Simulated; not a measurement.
# NbCl6Li2, a composed functional: a self-consistent calculation at fixed positions

Program: an electronic-structure code (development build), plane waves with its own PAW datasets. The cell is a known structure type with other elements put in, at an estimated volume. It was generated, and needn't be a real material.

## Input

Lengths are in Å, energies in eV and positions fractional. Keys for the starting density, mixing and convergence are left out.

```yaml
crystal:
  lattice:
    - [3.115428, 5.396078, 0.0]
    - [-3.115428, 5.396078, 0.0]
    - [0.0, 0.0, 5.79625]
  atoms:
    - { symbol: Nb, position: [0.0, 0.0, 0.0] }
    - { symbol: Cl, position: [0.329, 0.671, 0.259] }
    - { symbol: Cl, position: [0.0, 0.329, 0.259] }
    - { symbol: Cl, position: [0.671, 0.0, 0.259] }
    - { symbol: Cl, position: [0.0, 0.671, 0.741] }
    - { symbol: Cl, position: [0.671, 0.329, 0.741] }
    - { symbol: Cl, position: [0.329, 0.0, 0.741] }
    - { symbol: Li, position: [0.3333, 0.3334, 0.5] }
    - { symbol: Li, position: [0.6667, 0.6666, 0.5] }
kpoints:
  mp_grid: { grid: [4, 4, 3], shift: [0.0, 0.0, 0.5] }
magnetization:
  spin_polarized: false
scf:
  occupations: { method: fermi_dirac, width: 0.0732 }
  lower_state_search: "off"
hamiltonian:
  pseudopotentials: { kind: paw }
  xc: { exchange: r2scan, correlation: pbe }
basis:
  ecutwfc: 500
```

## Result

- Free energy: -11490.0330 eV per cell, -1276.6703 eV per atom (its zero depends on the PAW datasets)
- Energy extrapolated to zero smearing: -11489.9557 eV per cell
- Valence electrons: 61
- k-points at the start of the run: 17
- Spin: not polarised

Electrons near each atom are the smooth valence density's integral over a sphere (radii in Å: Nb 1.40, Cl 1.28, Li 1.40). The spheres may overlap, only waves up to 11 Å⁻¹ are summed, and the values aren't ionic charges.

| Atom | Electrons |
|---|---|
| Nb 1 | 10.82 |
| Cl 2 | 6.25 |
| Cl 3 | 6.25 |
| Cl 4 | 6.25 |
| Cl 5 | 6.25 |
| Cl 6 | 6.25 |
| Cl 7 | 6.25 |
| Li 8 | 2.69 |
| Li 9 | 2.69 |

Long-wave Fourier components of the smooth valence density, as its integral over the cell times exp(-iG·r), in electrons:

| h k l | d, Å | Re | Im |
|---|---|---|---|
| 0 0 1 | 5.796 | 3.58 | 0.00 |
| 0 1 0 | 5.396 | 8.20 | 0.00 |
| 1 0 0 | 5.396 | 8.20 | 0.00 |
| 1 1 0 | 5.396 | 8.20 | 0.00 |
| 0 1 1 | 3.950 | 10.3 | 0.00 |
| 0 1 -1 | 3.950 | 10.3 | 0.00 |
| 1 0 1 | 3.950 | 10.3 | 0.00 |
| 1 0 -1 | 3.950 | 10.3 | 0.00 |
| 1 1 1 | 3.950 | 10.3 | 0.00 |
| 1 1 -1 | 3.950 | 10.3 | 0.00 |
| 1 2 0 | 3.115 | -0.56 | 0.00 |
| 1 -1 0 | 3.115 | -0.56 | 0.00 |
| 2 1 0 | 3.115 | -0.56 | 0.00 |
| 0 0 2 | 2.898 | -9.96 | 0.00 |

This state isn't known to be the ground state.
